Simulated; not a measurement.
# Mg6Ir2, PBE: a self-consistent calculation at fixed positions

Program: an electronic-structure code (development build), plane waves with its own PAW datasets. The cell is strained, with displaced atoms. It was generated, and needn't be a real material.

## Input

Lengths are in Å, energies in eV and positions fractional. Keys for the starting density, mixing and convergence are left out.

```yaml
crystal:
  lattice:
    - [4.588755, -0.051509, -0.003209]
    - [-2.338986, 4.008871, 0.107379]
    - [-0.005805, 0.220943, 8.714919]
  atoms:
    - { symbol: Mg, position: [0.390845, 0.770081, 0.583616] }
    - { symbol: Mg, position: [0.686522, 0.352872, 0.089976] }
    - { symbol: Mg, position: [0.354184, 0.640449, 0.899165] }
    - { symbol: Mg, position: [0.731998, 0.394996, 0.391733] }
    - { symbol: Mg, position: [0.94873, 0.997337, 0.23422] }
    - { symbol: Mg, position: [0.962085, 0.996129, 0.762119] }
    - { symbol: Ir, position: [0.335428, 0.632176, 0.292842] }
    - { symbol: Ir, position: [0.682102, 0.320556, 0.750267] }
kpoints:
  mp_grid: { grid: [5, 5, 2], shift: [0.5, 0.5, 0.0] }
magnetization:
  spin_polarized: false
scf:
  occupations: { method: fermi_dirac }
  lower_state_search: "off"
hamiltonian:
  pseudopotentials: { kind: paw }
  xc: pbe
basis:
  ecutwfc: 420
```

## Result

- Free energy: -35413.9805 eV per cell, -4426.7476 eV per atom (its zero depends on the PAW datasets)
- Energy extrapolated to zero smearing: -35413.9240 eV per cell
- Valence electrons: 94
- k-points at the start of the run: 26
- Spin: not polarised

Electrons near each atom are the smooth valence density's integral over a sphere (radii in Å: Mg 1.40, Ir 1.40). The spheres may overlap, only waves up to 11 Å⁻¹ are summed, and the values aren't ionic charges.

| Atom | Electrons |
|---|---|
| Mg 1 | 9.08 |
| Mg 2 | 8.94 |
| Mg 3 | 8.98 |
| Mg 4 | 9.17 |
| Mg 5 | 9.22 |
| Mg 6 | 9.25 |
| Ir 7 | 15.99 |
| Ir 8 | 15.92 |

Long-wave Fourier components of the smooth valence density, as its integral over the cell times exp(-iG·r), in electrons:

| h k l | d, Å | Re | Im |
|---|---|---|---|
| 0 0 1 | 8.706 | -2.53 | -0.08 |
| 0 0 2 | 4.353 | -28.9 | 7.83 |
| 1 -1 0 | 4.014 | -12.1 | 6.15 |
| 0 1 0 | 3.978 | -13.1 | 1.05 |
| 1 0 0 | 3.937 | -11.3 | 8.92 |
| 0 1 1 | 3.692 | 5.04 | 0.97 |
| 1 -1 -1 | 3.682 | -0.41 | 1.68 |
| 1 0 1 | 3.621 | -2.83 | -0.02 |
| 1 -1 1 | 3.609 | 11.1 | -5.14 |
| 1 0 -1 | 3.553 | 7.39 | 4.90 |
| 0 1 -1 | 3.550 | -5.72 | -12.1 |
| 0 1 2 | 3.016 | -11.6 | -6.32 |
| 1 -1 -2 | 2.991 | -3.29 | -4.37 |
| 1 0 2 | 2.957 | -5.35 | -5.79 |

This state isn't known to be the ground state.
